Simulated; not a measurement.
# BaMg2Li2Si2, a composed functional: a self-consistent calculation at fixed positions

Program: an electronic-structure code (development build), plane waves with its own PAW datasets. The cell is strained, with displaced atoms. It was generated, and needn't be a real material.

## Input

Lengths are in Å, energies in eV and positions fractional. Keys for the starting density, mixing and convergence are left out.

```yaml
crystal:
  lattice:
    - [2.332138, 4.032971, 0.008976]
    - [-2.340334, 4.037703, -0.00036]
    - [-2.319893, 1.356911, 8.791367]
  atoms:
    - { symbol: Ba, position: [0.008531, 0.064357, 0.973071] }
    - { symbol: Mg, position: [0.868919, 0.218398, 0.6278] }
    - { symbol: Mg, position: [0.116019, 0.738242, 0.384067] }
    - { symbol: Li, position: [0.434263, 0.158972, 0.27326] }
    - { symbol: Li, position: [0.482207, 0.939139, 0.701197] }
    - { symbol: Si, position: [0.776527, 0.474207, 0.258218] }
    - { symbol: Si, position: [0.219221, 0.498633, 0.697648] }
kpoints:
  mp_grid: { grid: [5, 5, 2], shift: [0.0, 0.5, 0.0] }
magnetization:
  spin_polarized: false
scf:
  occupations: { method: cold, width: 0.0539 }
  lower_state_search: "off"
hamiltonian:
  pseudopotentials: { kind: paw }
  xc: { exchange: r2scan, correlation: pbesol }
basis:
  ecutwfc: 500
```

## Result

- Free energy: -11527.0067 eV per cell, -1646.7152 eV per atom (its zero depends on the PAW datasets)
- Energy extrapolated to zero smearing: -11527.0067 eV per cell
- Valence electrons: 44
- k-points at the start of the run: 26
- Spin: not polarised

Electrons near each atom are the smooth valence density's integral over a sphere (radii in Å: Ba 1.40, Mg 1.40, Li 1.40, Si 1.40). The spheres may overlap, only waves up to 11 Å⁻¹ are summed, and the values aren't ionic charges.

| Atom | Electrons |
|---|---|
| Ba 1 | 7.37 |
| Mg 2 | 8.92 |
| Mg 3 | 8.84 |
| Li 4 | 2.71 |
| Li 5 | 2.88 |
| Si 6 | 3.14 |
| Si 7 | 3.32 |

Long-wave Fourier components of the smooth valence density, as its integral over the cell times exp(-iG·r), in electrons:

| h k l | d, Å | Re | Im |
|---|---|---|---|
| 0 0 1 | 8.794 | -7.73 | 1.58 |
| 0 0 2 | 4.397 | -2.46 | -0.04 |
| 0 1 1 | 3.999 | 12.5 | 0.70 |
| 1 0 0 | 3.996 | 13.2 | -0.88 |
| 1 1 0 | 3.988 | 12.1 | 0.04 |
| 0 1 0 | 3.872 | 4.57 | -3.24 |
| 1 1 1 | 3.861 | 2.73 | -2.43 |
| 1 0 -1 | 3.858 | 1.85 | -0.33 |
| 1 0 1 | 3.452 | -7.41 | 0.96 |
| 0 1 2 | 3.446 | -9.39 | 0.26 |
| 1 1 -1 | 3.439 | -9.11 | -5.74 |
| 0 1 -1 | 3.215 | -5.13 | -4.59 |
| 1 1 2 | 3.209 | -2.21 | -0.84 |
| 1 0 -2 | 3.201 | -2.56 | -2.39 |

This state isn't known to be the ground state.
